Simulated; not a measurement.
# Si3Rh8Ce4, PBE: a self-consistent calculation at fixed positions

Program: an electronic-structure code (development build), plane waves with its own PAW datasets. The cell is a crystal's, with a point defect. It was generated, and needn't be a real material.

## Input

Lengths are in Å, energies in eV and positions fractional. Keys for the starting density, mixing and convergence are left out.

```yaml
crystal:
  lattice:
    - [4.082161, -0.012396, 4.125246]
    - [2.039987, -9.038314, 0.028104]
    - [4.098745, 0.017173, -4.141723]
  atoms:
    - { symbol: Si, position: [0.257106, 0.357443, 0.082107] }
    - { symbol: Si, position: [0.801782, 0.352848, 0.51543] }
    - { symbol: Si, position: [0.231455, 0.667944, 0.43828] }
    - { symbol: Rh, position: [0.005888, 0.5137, 0.769407] }
    - { symbol: Rh, position: [0.517023, 0.503412, 0.25069] }
    - { symbol: Rh, position: [0.510304, 0.46949, 0.710538] }
    - { symbol: Rh, position: [0.017474, 0.518433, 0.226955] }
    - { symbol: Ce, position: [0.186428, 0.823355, 0.889736] }
    - { symbol: Ce, position: [0.710579, 0.824173, 0.4215] }
    - { symbol: Ce, position: [0.26068, 0.218392, 0.571214] }
    - { symbol: Ce, position: [0.818179, 0.196355, 0.042389] }
    - { symbol: Rh, position: [0.360855, 0.080424, 0.108209] }
    - { symbol: Rh, position: [0.910284, 0.062447, 0.570226] }
    - { symbol: Rh, position: [0.167403, 0.902953, 0.398109] }
    - { symbol: Rh, position: [0.654036, 0.931203, 0.908076] }
kpoints:
  mp_grid: { grid: [3, 2, 3], shift: [0.5, 0.0, 0.5] }
magnetization:
  spin_polarized: false
scf:
  occupations: { method: fermi_dirac }
  lower_state_search: "off"
hamiltonian:
  pseudopotentials: { kind: paw }
  xc: pbe
basis:
  ecutwfc: 420
```

## Result

- Free energy: -79441.1910 eV per cell, -5296.0794 eV per atom (its zero depends on the PAW datasets)
- Energy extrapolated to zero smearing: -79440.7290 eV per cell
- Valence electrons: 196
- k-points at the start of the run: 10
- Spin: not polarised

Electrons near each atom are the smooth valence density's integral over a sphere (radii in Å: Si 1.40, Rh 1.40, Ce 1.40). The spheres may overlap, only waves up to 11 Å⁻¹ are summed, and the values aren't ionic charges.

| Atom | Electrons |
|---|---|
| Si 1 | 3.89 |
| Si 2 | 3.77 |
| Si 3 | 3.95 |
| Rh 4 | 16.15 |
| Rh 5 | 16.30 |
| Rh 6 | 16.27 |
| Rh 7 | 16.43 |
| Ce 8 | 9.33 |
| Ce 9 | 9.33 |
| Ce 10 | 9.40 |
| Ce 11 | 9.29 |
| Rh 12 | 16.38 |
| Rh 13 | 16.57 |
| Rh 14 | 16.80 |
| Rh 15 | 16.27 |

Long-wave Fourier components of the smooth valence density, as its integral over the cell times exp(-iG·r), in electrons:

| h k l | d, Å | Re | Im |
|---|---|---|---|
| 0 1 0 | 9.039 | 1.91 | -1.40 |
| 0 0 1 | 5.758 | -4.52 | -3.39 |
| 1 0 0 | 5.726 | 7.54 | -7.08 |
| 1 1 0 | 5.237 | 3.48 | 4.00 |
| 0 1 1 | 5.234 | 4.39 | -3.59 |
| 0 1 -1 | 4.550 | -2.23 | -3.47 |
| 0 2 0 | 4.520 | 59.7 | 8.09 |
| 1 -1 0 | 4.517 | 1.48 | -3.83 |
| 1 0 -1 | 4.133 | -3.04 | -0.79 |
| 1 0 1 | 3.991 | -28.1 | 7.43 |
| 1 1 1 | 3.989 | -37.3 | 7.15 |
| 1 2 0 | 3.866 | -3.73 | -4.92 |
| 0 2 1 | 3.854 | -4.80 | -5.57 |
| 1 1 -1 | 3.769 | -16.5 | 2.49 |

This state isn't known to be the ground state.
